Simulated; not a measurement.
# Li4Se8Ga4, PBE: a self-consistent calculation at fixed positions

Program: an electronic-structure code (development build), plane waves with its own PAW datasets. The cell is strained, with displaced atoms. It was generated, and needn't be a real material.

## Input

Lengths are in Å, energies in eV and positions fractional. Keys for the starting density, mixing and convergence are left out.

```yaml
crystal:
  lattice:
    - [6.980677, -0.138404, 0.168022]
    - [-0.166867, 8.509005, -0.095232]
    - [0.160718, -0.075555, 6.697367]
  atoms:
    - { symbol: Li, position: [0.434032, 0.891342, 0.147614] }
    - { symbol: Li, position: [0.632775, 0.138003, 0.638147] }
    - { symbol: Li, position: [0.11017, 0.408351, 0.610844] }
    - { symbol: Li, position: [0.87722, 0.618236, 0.105144] }
    - { symbol: Se, position: [0.891577, 0.638807, 0.507678] }
    - { symbol: Se, position: [0.064046, 0.367923, 0.009405] }
    - { symbol: Se, position: [0.579149, 0.138159, 0.00119] }
    - { symbol: Se, position: [0.437664, 0.842946, 0.542264] }
    - { symbol: Se, position: [0.067546, 0.862811, 0.987921] }
    - { symbol: Se, position: [0.014175, 0.154801, 0.486169] }
    - { symbol: Se, position: [0.431581, 0.380067, 0.441958] }
    - { symbol: Se, position: [0.516474, 0.626136, 0.996587] }
    - { symbol: Ga, position: [0.095593, 0.869166, 0.635999] }
    - { symbol: Ga, position: [0.946946, 0.117985, 0.15565] }
    - { symbol: Ga, position: [0.495983, 0.356623, 0.109296] }
    - { symbol: Ga, position: [0.610139, 0.645062, 0.592766] }
kpoints:
  mp_grid: { grid: [3, 2, 3], shift: [0.5, 0.0, 0.5] }
magnetization:
  spin_polarized: false
scf:
  occupations: { method: fermi_dirac }
  lower_state_search: "off"
hamiltonian:
  pseudopotentials: { kind: paw }
  xc: pbe
basis:
  ecutwfc: 420
```

## Result

- Free energy: -59713.4200 eV per cell, -3732.0888 eV per atom (its zero depends on the PAW datasets)
- Energy extrapolated to zero smearing: -59713.4193 eV per cell
- Valence electrons: 192
- k-points at the start of the run: 10
- Spin: not polarised

Electrons near each atom are the smooth valence density's integral over a sphere (radii in Å: Li 1.40, Se 1.40, Ga 1.40). The spheres may overlap, only waves up to 11 Å⁻¹ are summed, and the values aren't ionic charges.

| Atom | Electrons |
|---|---|
| Li 1 | 2.64 |
| Li 2 | 2.53 |
| Li 3 | 2.76 |
| Li 4 | 2.67 |
| Se 5 | 15.38 |
| Se 6 | 14.99 |
| Se 7 | 15.31 |
| Se 8 | 15.25 |
| Se 9 | 15.06 |
| Se 10 | 15.03 |
| Se 11 | 15.10 |
| Se 12 | 15.02 |
| Ga 13 | 11.94 |
| Ga 14 | 11.97 |
| Ga 15 | 12.47 |
| Ga 16 | 12.62 |

Long-wave Fourier components of the smooth valence density, as the integral over the cell of the density times exp(-iG·r), in electrons:

| h k l | d, Å | Re | Im |
|---|---|---|---|
| 0 1 0 | 8.503 | -3.42 | 1.59 |
| 1 0 0 | 6.971 | -1.81 | -1.68 |
| 0 0 1 | 6.690 | -0.24 | -3.43 |
| 1 -1 0 | 5.496 | 27.2 | -3.04 |
| 0 1 -1 | 5.312 | 30.5 | -26.0 |
| 1 1 0 | 5.291 | 23.5 | -11.3 |
| 0 1 1 | 5.205 | -25.8 | -16.7 |
| 1 0 1 | 4.945 | -0.40 | 2.33 |
| 1 0 -1 | 4.716 | -5.09 | -0.91 |
| 1 -1 1 | 4.357 | -6.49 | -4.99 |
| 0 2 0 | 4.251 | -20.6 | -0.15 |
| 1 1 1 | 4.197 | 21.2 | 15.8 |
| 1 -1 -1 | 4.144 | -19.4 | 13.0 |
| 1 1 -1 | 4.105 | 3.79 | 26.1 |

This state isn't known to be the ground state.
